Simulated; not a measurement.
# Sb4Se4I4, PBE: a self-consistent calculation at fixed positions

Program: an electronic-structure code (development build), plane waves with its own PAW datasets. The cell is strained, with displaced atoms. It was generated, and needn't be a real material.

## Input

Lengths are in Å, energies in eV and positions fractional. Keys for the starting density, mixing and convergence are left out.

```yaml
crystal:
  lattice:
    - [8.971049, -0.152617, -0.021562]
    - [-0.072413, 4.113889, 0.043896]
    - [-0.025811, 0.110746, 10.880324]
  atoms:
    - { symbol: Sb, position: [0.128133, 0.197639, 0.161123] }
    - { symbol: Sb, position: [0.415269, 0.835543, 0.637748] }
    - { symbol: Sb, position: [0.582202, 0.251136, 0.351532] }
    - { symbol: Sb, position: [0.855177, 0.802448, 0.867891] }
    - { symbol: Se, position: [0.838008, 0.343339, 0.011249] }
    - { symbol: Se, position: [0.676193, 0.839733, 0.572929] }
    - { symbol: Se, position: [0.34959, 0.168437, 0.437976] }
    - { symbol: Se, position: [0.122296, 0.735375, 0.000698] }
    - { symbol: I, position: [0.503758, 0.242939, 0.849784] }
    - { symbol: I, position: [0.995868, 0.719598, 0.306037] }
    - { symbol: I, position: [0.045555, 0.279268, 0.696127] }
    - { symbol: I, position: [0.476604, 0.730964, 0.136415] }
kpoints:
  mp_grid: { grid: [2, 5, 2], shift: [0.5, 0.5, 0.0] }
magnetization:
  spin_polarized: false
scf:
  occupations: { method: fermi_dirac }
  lower_state_search: "off"
hamiltonian:
  pseudopotentials: { kind: paw }
  xc: pbe
basis:
  ecutwfc: 420
```

## Result

- Free energy: -77865.8674 eV per cell, -6488.8223 eV per atom (its zero depends on the PAW datasets)
- Energy extrapolated to zero smearing: -77865.8288 eV per cell
- Valence electrons: 192
- k-points at the start of the run: 10
- Spin: not polarised

Electrons near each atom are the smooth valence density's integral over a sphere (radii in Å: Sb 1.40, Se 1.40, I 1.40). The spheres may overlap, only waves up to 11 Å⁻¹ are summed, and the values aren't ionic charges.

| Atom | Electrons |
|---|---|
| Sb 1 | 12.98 |
| Sb 2 | 13.00 |
| Sb 3 | 12.99 |
| Sb 4 | 12.96 |
| Se 5 | 15.08 |
| Se 6 | 14.95 |
| Se 7 | 15.18 |
| Se 8 | 15.01 |
| I 9 | 15.03 |
| I 10 | 15.14 |
| I 11 | 15.05 |
| I 12 | 15.01 |

Long-wave Fourier components of the smooth valence density, as its integral over the cell times exp(-iG·r), in electrons:

| h k l | d, Å | Re | Im |
|---|---|---|---|
| 0 0 1 | 10.878 | 11.3 | -1.31 |
| 1 0 0 | 8.967 | -3.05 | -1.62 |
| 1 0 -1 | 6.934 | 40.3 | 6.72 |
| 1 0 1 | 6.905 | 15.3 | 1.13 |
| 0 0 2 | 5.439 | 5.99 | -2.92 |
| 1 0 -2 | 4.659 | 7.34 | 7.39 |
| 1 0 2 | 4.642 | -20.2 | 5.77 |
| 2 0 0 | 4.484 | 40.3 | -2.95 |
| 2 0 -1 | 4.151 | 15.4 | 5.70 |
| 2 0 1 | 4.139 | -7.55 | -2.83 |
| 0 1 0 | 4.111 | 11.7 | 0.09 |
| 0 1 1 | 3.873 | -17.0 | 11.6 |
| 0 1 -1 | 3.820 | -19.0 | -1.38 |
| 1 -1 0 | 3.787 | -7.13 | -12.0 |

This state isn't known to be the ground state.
